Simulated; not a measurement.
# Li2Rh2Sn8, LDA: a self-consistent calculation at fixed positions

Program: an electronic-structure code (development build), plane waves with its own PAW datasets. The cell is strained, with displaced atoms. It was generated, and needn't be a real material.

## Input

Lengths are in Å, energies in eV and positions fractional. Keys for the starting density, mixing and convergence are left out.

```yaml
crystal:
  lattice:
    - [-0.054872, 6.633941, -0.006806]
    - [6.567637, -0.054872, -0.073462]
    - [3.319749, 3.295405, -5.701616]
  atoms:
    - { symbol: Li, position: [0.97828, 0.02258, 0.995742] }
    - { symbol: Li, position: [0.474303, 0.517028, 0.986821] }
    - { symbol: Rh, position: [0.212561, 0.237177, 0.529665] }
    - { symbol: Rh, position: [0.807383, 0.746193, 0.497169] }
    - { symbol: Sn, position: [0.748658, 0.513136, 0.237126] }
    - { symbol: Sn, position: [0.521265, 0.966535, 0.310045] }
    - { symbol: Sn, position: [0.990504, 0.236725, 0.311385] }
    - { symbol: Sn, position: [0.218308, 0.773436, 0.177691] }
    - { symbol: Sn, position: [0.779352, 0.29339, 0.743205] }
    - { symbol: Sn, position: [0.978316, 0.782237, 0.712424] }
    - { symbol: Sn, position: [0.45301, 0.976134, 0.730174] }
    - { symbol: Sn, position: [0.333322, 0.479791, 0.714696] }
kpoints:
  mp_grid: { grid: [3, 3, 3], shift: [0.0, 0.0, 0.0] }
magnetization:
  spin_polarized: false
scf:
  occupations: { method: fermi_dirac }
  lower_state_search: "off"
hamiltonian:
  pseudopotentials: { kind: paw }
  xc: lda
basis:
  ecutwfc: 420
```

## Result

- Free energy: -59998.5493 eV per cell, -4999.8791 eV per atom (its zero depends on the PAW datasets)
- Energy extrapolated to zero smearing: -59998.4837 eV per cell
- Valence electrons: 152
- k-points at the start of the run: 14
- Spin: not polarised

Electrons near each atom are the smooth valence density's integral over a sphere (radii in Å: Li 1.40, Rh 1.40, Sn 1.40). The spheres may overlap, only waves up to 11 Å⁻¹ are summed, and the values aren't ionic charges.

| Atom | Electrons |
|---|---|
| Li 1 | 2.94 |
| Li 2 | 2.85 |
| Rh 3 | 16.28 |
| Rh 4 | 16.48 |
| Sn 5 | 12.39 |
| Sn 6 | 12.28 |
| Sn 7 | 12.49 |
| Sn 8 | 12.42 |
| Sn 9 | 12.35 |
| Sn 10 | 12.44 |
| Sn 11 | 12.44 |
| Sn 12 | 12.30 |

Long-wave Fourier components of the smooth valence density, as its integral over the cell times exp(-iG·r), in electrons:

| h k l | d, Å | Re | Im |
|---|---|---|---|
| 0 1 1 | 5.736 | 0.79 | 4.10 |
| 1 0 1 | 5.729 | -1.26 | -7.92 |
| 1 0 0 | 5.717 | 7.76 | 1.38 |
| 0 0 1 | 5.660 | -34.3 | 4.97 |
| 0 1 0 | 5.625 | 2.46 | 3.71 |
| 1 -1 0 | 4.706 | 0.62 | -5.93 |
| 1 1 1 | 4.628 | 7.61 | 2.05 |
| 1 -1 -1 | 3.644 | -23.0 | -9.77 |
| 1 1 2 | 3.614 | -10.8 | -0.21 |
| 1 -1 1 | 3.593 | -17.9 | 5.05 |
| 1 1 0 | 3.553 | -14.2 | -8.59 |
| 2 0 1 | 3.317 | -10.8 | -3.84 |
| 0 1 2 | 3.304 | 12.2 | 7.40 |
| 1 0 2 | 3.283 | -5.10 | -7.04 |

This state isn't known to be the ground state.
